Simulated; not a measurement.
# Ni3B6Yb2, r2SCAN: a self-consistent calculation at fixed positions

Program: an electronic-structure code (development build), plane waves with its own PAW datasets. The cell is strained, with displaced atoms. It was generated, and needn't be a real material.

## Input

Lengths are in Å, energies in eV and positions fractional. Keys for the starting density, mixing and convergence are left out.

```yaml
crystal:
  lattice:
    - [3.882983, 4.371593, 0.0092]
    - [3.880487, -4.369381, 0.011143]
    - [-0.009183, 0.000777, -3.502503]
  atoms:
    - { symbol: Ni, position: [0.219887, 0.221958, 0.008583] }
    - { symbol: Ni, position: [0.75149, 0.769656, 0.944616] }
    - { symbol: B, position: [0.383661, 0.091776, 0.481349] }
    - { symbol: B, position: [0.619309, 0.907715, 0.527194] }
    - { symbol: B, position: [0.046704, 0.398349, 0.4787] }
    - { symbol: B, position: [0.924438, 0.574912, 0.511226] }
    - { symbol: B, position: [0.397116, 0.384489, 0.497728] }
    - { symbol: B, position: [0.648172, 0.619542, 0.549603] }
    - { symbol: Yb, position: [0.276621, 0.752271, 0.94809] }
    - { symbol: Yb, position: [0.712353, 0.276737, 0.962263] }
    - { symbol: Ni, position: [0.974954, 0.003907, 0.548067] }
kpoints:
  mp_grid: { grid: [3, 3, 5], shift: [0.5, 0.5, 0.0] }
magnetization:
  spin_polarized: false
scf:
  occupations: { method: gaussian, width: 0.0227 }
  lower_state_search: standard
hamiltonian:
  pseudopotentials: { kind: paw }
  xc: r2scan
basis:
  ecutwfc: 500
```

## Result

- Free energy: -46088.1891 eV per cell, -4189.8354 eV per atom (its zero depends on the PAW datasets)
- Energy extrapolated to zero smearing: -46088.1873 eV per cell
- Valence electrons: 120
- k-points at the start of the run: 23
- Spin: not polarised

Electrons near each atom are the smooth valence density's integral over a sphere (radii in Å: Ni 1.38, B 1.15, Yb 1.40). The spheres may overlap, only waves up to 11 Å⁻¹ are summed, and the values aren't ionic charges.

| Atom | Electrons |
|---|---|
| Ni 1 | 18.07 |
| Ni 2 | 18.59 |
| B 3 | 3.09 |
| B 4 | 3.28 |
| B 5 | 3.40 |
| B 6 | 3.63 |
| B 7 | 3.03 |
| B 8 | 3.72 |
| Yb 9 | 22.16 |
| Yb 10 | 22.24 |
| Ni 11 | 17.93 |

Long-wave Fourier components of the smooth valence density, as its integral over the cell times exp(-iG·r), in electrons:

| h k l | d, Å | Re | Im |
|---|---|---|---|
| 1 0 0 | 5.806 | 8.63 | 3.57 |
| 0 1 0 | 5.803 | 14.6 | -0.31 |
| 1 -1 0 | 4.370 | 9.67 | -0.50 |
| 1 1 0 | 3.882 | 15.6 | -4.23 |
| 0 0 1 | 3.502 | 38.4 | 19.1 |
| 0 1 -1 | 3.004 | -1.85 | -4.11 |
| 1 0 -1 | 3.004 | -9.83 | -4.70 |
| 1 0 1 | 2.994 | -20.6 | -1.29 |
| 0 1 1 | 2.993 | -16.7 | 3.39 |
| 2 0 0 | 2.903 | -40.4 | -2.24 |
| 0 2 0 | 2.901 | -40.7 | 3.92 |
| 1 -1 1 | 2.734 | -16.2 | -4.32 |
| 1 -1 -1 | 2.732 | -15.0 | -3.68 |
| 2 -1 0 | 2.728 | 24.1 | 7.24 |

This state isn't known to be the ground state.
